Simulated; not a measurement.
# Sc3SnB, HSE06: a self-consistent calculation at fixed positions

Program: an electronic-structure code (development build), plane waves with its own PAW datasets. The cell is strained, with displaced atoms. It was generated, and needn't be a real material.

## Input

Lengths are in Å, energies in eV and positions fractional. Keys for the starting density, mixing and convergence are left out.

```yaml
crystal:
  lattice:
    - [4.609524, -0.044812, 0.043393]
    - [-0.044812, 4.629059, 0.078257]
    - [0.043393, 0.078257, 4.757414]
  atoms:
    - { symbol: Sc, position: [0.975617, 0.525992, 0.563698] }
    - { symbol: Sc, position: [0.462942, 0.963573, 0.478354] }
    - { symbol: Sc, position: [0.519758, 0.527104, 0.053678] }
    - { symbol: Sn, position: [0.009332, 0.994356, 0.017837] }
    - { symbol: B, position: [0.520083, 0.554151, 0.507157] }
kpoints:
  mp_grid: { grid: [2, 2, 2], shift: [0, 0, 0] }
magnetization:
  spin_polarized: false
scf:
  occupations: { method: fermi_dirac }
hamiltonian:
  pseudopotentials: { kind: paw }
  xc: hse06
basis:
  ecutwfc: 420
```

## Result

The hybrid ran on the mesh above. Its free energy and density were then corrected to a 4×4×4 mesh, by adding the change that a PBE run showed between the two meshes.

- Free energy: -12594.0652 eV per cell, -2518.8130 eV per atom (its zero depends on the PAW datasets)
- Valence electrons: 50
- k-points at the start of the run: 8
- Spin: not polarised

Electrons near each atom are the smooth valence density's integral over a sphere (radii in Å: Sc 1.40, Sn 1.40, B 1.15). The spheres may overlap, only waves up to 11 Å⁻¹ are summed, and the values aren't ionic charges.

| Atom | Electrons |
|---|---|
| Sc 1 | 9.60 |
| Sc 2 | 9.80 |
| Sc 3 | 9.56 |
| Sn 4 | 12.33 |
| B 5 | 3.19 |

Long-wave Fourier components of the smooth valence density, as its integral over the cell times exp(-iG·r), in electrons:

| h k l | d, Å | Re | Im |
|---|---|---|---|
| 0 0 1 | 4.755 | 0.30 | -1.81 |
| 0 1 0 | 4.627 | 0.31 | 5.95 |
| 1 0 0 | 4.608 | 0.30 | 0.07 |
| 0 1 1 | 3.373 | 4.13 | -4.20 |
| 1 0 1 | 3.341 | 4.36 | 5.34 |
| 1 -1 0 | 3.298 | 4.18 | -2.24 |
| 1 0 -1 | 3.278 | 5.09 | -4.04 |
| 0 1 -1 | 3.261 | 3.66 | 0.53 |
| 1 1 0 | 3.233 | 4.06 | -5.90 |
| 1 -1 -1 | 2.723 | 21.6 | 4.96 |
| 1 1 1 | 2.720 | 20.8 | -2.78 |
| 1 -1 1 | 2.697 | 22.7 | -3.06 |
| 1 1 -1 | 2.629 | 22.0 | 5.35 |
| 0 0 2 | 2.377 | 19.4 | -6.72 |

This state isn't known to be the ground state.
